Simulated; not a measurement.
# Zn3Lu, r2SCAN: a self-consistent calculation at fixed positions

Program: an electronic-structure code (development build), plane waves with its own PAW datasets. The cell is a known structure type with other elements put in, at an estimated volume. It was generated, and needn't be a real material.

## Input

Lengths are in Å, energies in eV and positions fractional. Keys for the starting density, mixing and convergence are left out.

```yaml
crystal:
  lattice:
    - [4.165734, 0.0, 0.0]
    - [0.0, 4.165734, 0.0]
    - [0.0, 0.0, 4.165734]
  atoms:
    - { symbol: Zn, position: [0.0, 0.5, 0.5] }
    - { symbol: Zn, position: [0.5, 0.0, 0.5] }
    - { symbol: Zn, position: [0.5, 0.5, 0.0] }
    - { symbol: Lu, position: [0.0, 0.0, 0.0] }
kpoints:
  mp_grid: { grid: [4, 4, 4], shift: [0.5, 0.5, 0.5] }
magnetization:
  spin_polarized: false
scf:
  occupations: { method: fermi_dirac }
  lower_state_search: "off"
hamiltonian:
  pseudopotentials: { kind: paw }
  xc: r2scan
basis:
  ecutwfc: 500
```

## Result

- Free energy: -24721.6611 eV per cell, -6180.4153 eV per atom (its zero depends on the PAW datasets)
- Energy extrapolated to zero smearing: -24721.6113 eV per cell
- Valence electrons: 61
- k-points at the start of the run: 4
- Spin: not polarised

Electrons near each atom are the smooth valence density's integral over a sphere (radii in Å: Zn 1.40, Lu 1.40). The spheres may overlap, only waves up to 11 Å⁻¹ are summed, and the values aren't ionic charges.

| Atom | Electrons |
|---|---|
| Zn 1 | 11.26 |
| Zn 2 | 11.26 |
| Zn 3 | 11.26 |
| Lu 4 | 22.89 |

Long-wave Fourier components of the smooth valence density, as its integral over the cell times exp(-iG·r), in electrons:

| h k l | d, Å | Re | Im |
|---|---|---|---|
| 0 0 1 | 4.166 | 10.3 | 0.00 |
| 0 1 0 | 4.166 | 10.3 | 0.00 |
| 1 0 0 | 4.166 | 10.3 | 0.00 |
| 0 1 1 | 2.946 | 8.57 | 0.00 |
| 0 1 -1 | 2.946 | 8.57 | 0.00 |
| 1 0 1 | 2.946 | 8.57 | 0.00 |
| 1 0 -1 | 2.946 | 8.57 | 0.00 |
| 1 1 0 | 2.946 | 8.57 | 0.00 |
| 1 -1 0 | 2.946 | 8.57 | 0.00 |
| 1 1 1 | 2.405 | 36.7 | 0.00 |
| 1 1 -1 | 2.405 | 36.7 | 0.00 |
| 1 -1 1 | 2.405 | 36.7 | 0.00 |
| 1 -1 -1 | 2.405 | 36.7 | 0.00 |
| 0 0 2 | 2.083 | 32.8 | 0.00 |

This state isn't known to be the ground state.
